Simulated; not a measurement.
# Pt3NaB, PBE: a self-consistent calculation at fixed positions

Program: an electronic-structure code (development build), plane waves with its own PAW datasets. The cell is a known structure type with other elements put in, at an estimated volume. It was generated, and needn't be a real material.

## Input

Lengths are in Å, energies in eV and positions fractional. Keys for the starting density, mixing and convergence are left out.

```yaml
crystal:
  lattice:
    - [4.105095, 0.0, 0.0]
    - [0.0, 4.105095, 0.0]
    - [0.0, 0.0, 4.105095]
  atoms:
    - { symbol: Pt, position: [0.0, 0.5, 0.5] }
    - { symbol: Pt, position: [0.5, 0.0, 0.5] }
    - { symbol: Pt, position: [0.5, 0.5, 0.0] }
    - { symbol: Na, position: [0.0, 0.0, 0.0] }
    - { symbol: B, position: [0.5, 0.5, 0.5] }
kpoints:
  mp_grid: { grid: [5, 5, 5], shift: [0.0, 0.0, 0.0] }
magnetization:
  spin_polarized: false
scf:
  occupations: { method: fermi_dirac }
  lower_state_search: "off"
hamiltonian:
  pseudopotentials: { kind: paw }
  xc: pbe
basis:
  ecutwfc: 420
```

## Result

- Free energy: -39212.5601 eV per cell, -7842.5120 eV per atom (its zero depends on the PAW datasets)
- Energy extrapolated to zero smearing: -39212.5533 eV per cell
- Valence electrons: 66
- k-points at the start of the run: 10
- Spin: not polarised

Electrons near each atom are the smooth valence density's integral over a sphere (radii in Å: Pt 1.40, Na 1.40, B 1.15). The spheres may overlap, only waves up to 11 Å⁻¹ are summed, and the values aren't ionic charges.

| Atom | Electrons |
|---|---|
| Pt 1 | 17.22 |
| Pt 2 | 17.22 |
| Pt 3 | 17.22 |
| Na 4 | 8.64 |
| B 5 | 3.89 |

Long-wave Fourier components of the smooth valence density, as its integral over the cell times exp(-iG·r), in electrons:

| h k l | d, Å | Re | Im |
|---|---|---|---|
| 0 0 1 | 4.105 | -7.99 | 0.00 |
| 0 1 0 | 4.105 | -7.99 | 0.00 |
| 1 0 0 | 4.105 | -7.99 | 0.00 |
| 0 1 1 | 2.903 | -2.67 | 0.00 |
| 0 1 -1 | 2.903 | -2.67 | 0.00 |
| 1 0 1 | 2.903 | -2.67 | 0.00 |
| 1 0 -1 | 2.903 | -2.67 | 0.00 |
| 1 1 0 | 2.903 | -2.67 | 0.00 |
| 1 -1 0 | 2.903 | -2.67 | 0.00 |
| 1 1 1 | 2.370 | 29.9 | 0.00 |
| 1 1 -1 | 2.370 | 29.9 | 0.00 |
| 1 -1 1 | 2.370 | 29.9 | 0.00 |
| 1 -1 -1 | 2.370 | 29.9 | 0.00 |
| 0 0 2 | 2.053 | 26.0 | 0.00 |

This state isn't known to be the ground state.
